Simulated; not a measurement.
# Mn4, r2SCAN: a self-consistent calculation at fixed positions

Program: an electronic-structure code (development build), plane waves with its own PAW datasets. The cell is a known structure type with other elements put in, then strained and with its atoms displaced. It was generated, and needn't be a real material.

## Input

Lengths are in Å, energies in eV and positions fractional. Keys for the starting density, mixing and convergence are left out.

```yaml
crystal:
  lattice:
    - [1.268943, 2.306603, 0.006278]
    - [-1.28794, 2.317571, -0.02051]
    - [0.086751, -0.026609, 8.663465]
  atoms:
    - { symbol: Mn, position: [0.996285, 0.014077, 0.989574], spin: -4.5 }
    - { symbol: Mn, position: [0.006578, 0.009853, 0.503251], spin: 4.5 }
    - { symbol: Mn, position: [0.36562, 0.300588, 0.759856], spin: 4.5 }
    - { symbol: Mn, position: [0.689006, 0.680039, 0.249819], spin: -4.5 }
kpoints:
  mp_grid: { grid: [8, 8, 2], shift: [0.5, 0.0, 0.0] }
magnetization:
  spin_polarized: true
scf:
  occupations: { method: methfessel_paxton, width: 0.0164 }
hamiltonian:
  pseudopotentials: { kind: paw }
  xc: r2scan
basis:
  ecutwfc: 500
```

## Result

- Free energy: -15615.1279 eV per cell, -3903.7820 eV per atom (its zero depends on the PAW datasets)
- Energy extrapolated to zero smearing: -15615.1278 eV per cell
- Valence electrons: 60
- k-points at the start of the run: 64
- Spin: collinear
- Total spin moment of the cell: about -0.1 μB

Electrons near each atom are the smooth valence density's integral over a sphere (radii in Å: Mn 1.40). The spheres may overlap, only waves up to 11 Å⁻¹ are summed, and the values aren't ionic charges. The spin moments are the program's own, from other spheres that don't overlap.

| Atom | Electrons | Spin moment, μB |
|---|---|---|
| Mn 1 | 14.76 | -3.07 |
| Mn 2 | 14.63 | 3.30 |
| Mn 3 | 14.78 | 3.05 |
| Mn 4 | 14.61 | -3.32 |

Long-wave Fourier components of the smooth valence density, as its integral over the cell times exp(-iG·r), in electrons:

| h k l | d, Å | Re | Im |
|---|---|---|---|
| 0 0 1 | 8.662 | 0.88 | 1.20 |
| 0 0 2 | 4.331 | -0.02 | 2.57 |
| 0 0 3 | 2.887 | -2.09 | 2.79 |
| 1 1 0 | 2.312 | 6.96 | -0.31 |
| 0 1 0 | 2.245 | 10.5 | -1.63 |
| 1 1 -1 | 2.237 | 13.0 | -1.46 |
| 1 1 1 | 2.230 | -13.5 | 2.94 |
| 1 0 0 | 2.229 | 7.99 | 1.34 |
| 0 1 -1 | 2.184 | -15.4 | -2.30 |
| 1 0 1 | 2.167 | 13.2 | -1.47 |
| 0 0 4 | 2.166 | 31.7 | -0.51 |
| 0 1 1 | 2.162 | 14.8 | 0.93 |
| 1 0 -1 | 2.151 | -13.8 | 1.79 |
| 1 1 -2 | 2.045 | 24.9 | -2.45 |

This state isn't known to be the ground state.
